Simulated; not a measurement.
# O2, r2SCAN: a self-consistent calculation at fixed positions

Program: an electronic-structure code (development build), plane waves with its own PAW datasets. The system is an isolated atom, molecule or cluster in a periodic box.

## Input

Lengths are in Å, energies in eV and positions fractional. Keys for the starting density, mixing and convergence are left out.

```yaml
crystal:
  lattice:
    - [10.345972, 0.0, 0.0]
    - [0.0, 10.345972, 0.0]
    - [0.0, 0.0, 10.345972]
  atoms:
    - { symbol: O, position: [0.5, 0.5, 0.442572982], spin: 2.0 }
    - { symbol: O, position: [0.5, 0.5, 0.557427018], spin: 0.0 }
kpoints:
  mp_grid: { grid: [1, 1, 1], shift: [0.0, 0.0, 0.0] }
magnetization:
  spin_polarized: true
scf:
  occupations: { method: fermi_dirac }
hamiltonian:
  pseudopotentials: { kind: paw }
  xc: r2scan
basis:
  ecutwfc: 500
```

## Result

- Free energy: -1131.9543 eV per cell, -565.9772 eV per atom (its zero depends on the PAW datasets)
- Energy extrapolated to zero smearing: -1131.9543 eV per cell
- Valence electrons: 12
- k-points at the start of the run: 1
- Spin: collinear
- Total spin moment of the cell: about 2.0 μB

Electrons near each atom are the smooth valence density's integral over a sphere (radii in Å: O 0.95). The spheres may overlap, only waves up to 11 Å⁻¹ are summed, and the values aren't ionic charges. The spin moments are the program's own, from other spheres that don't overlap.

| Atom | Electrons | Spin moment, μB |
|---|---|---|
| O 1 | 5.98 | 0.56 |
| O 2 | 5.98 | 0.56 |

Long-wave Fourier components of the smooth valence density, as its integral over the cell times exp(-iG·r), in electrons:

| h k l | d, Å | Re | Im |
|---|---|---|---|
| 0 0 1 | 10.346 | -10.9 | 0.00 |
| 0 1 0 | 10.346 | -11.6 | 0.00 |
| 1 0 0 | 10.346 | -11.6 | 0.00 |
| 0 1 1 | 7.316 | 10.5 | 0.00 |
| 0 1 -1 | 7.316 | 10.5 | 0.00 |
| 1 0 1 | 7.316 | 10.5 | 0.00 |
| 1 0 -1 | 7.316 | 10.5 | 0.00 |
| 1 1 0 | 7.316 | 11.3 | 0.00 |
| 1 -1 0 | 7.316 | 11.3 | 0.00 |
| 1 1 1 | 5.973 | -10.2 | 0.00 |
| 1 1 -1 | 5.973 | -10.2 | 0.00 |
| 1 -1 1 | 5.973 | -10.2 | 0.00 |
| 1 -1 -1 | 5.973 | -10.2 | 0.00 |
| 0 0 2 | 5.173 | 7.88 | 0.00 |

This state isn't known to be the ground state.
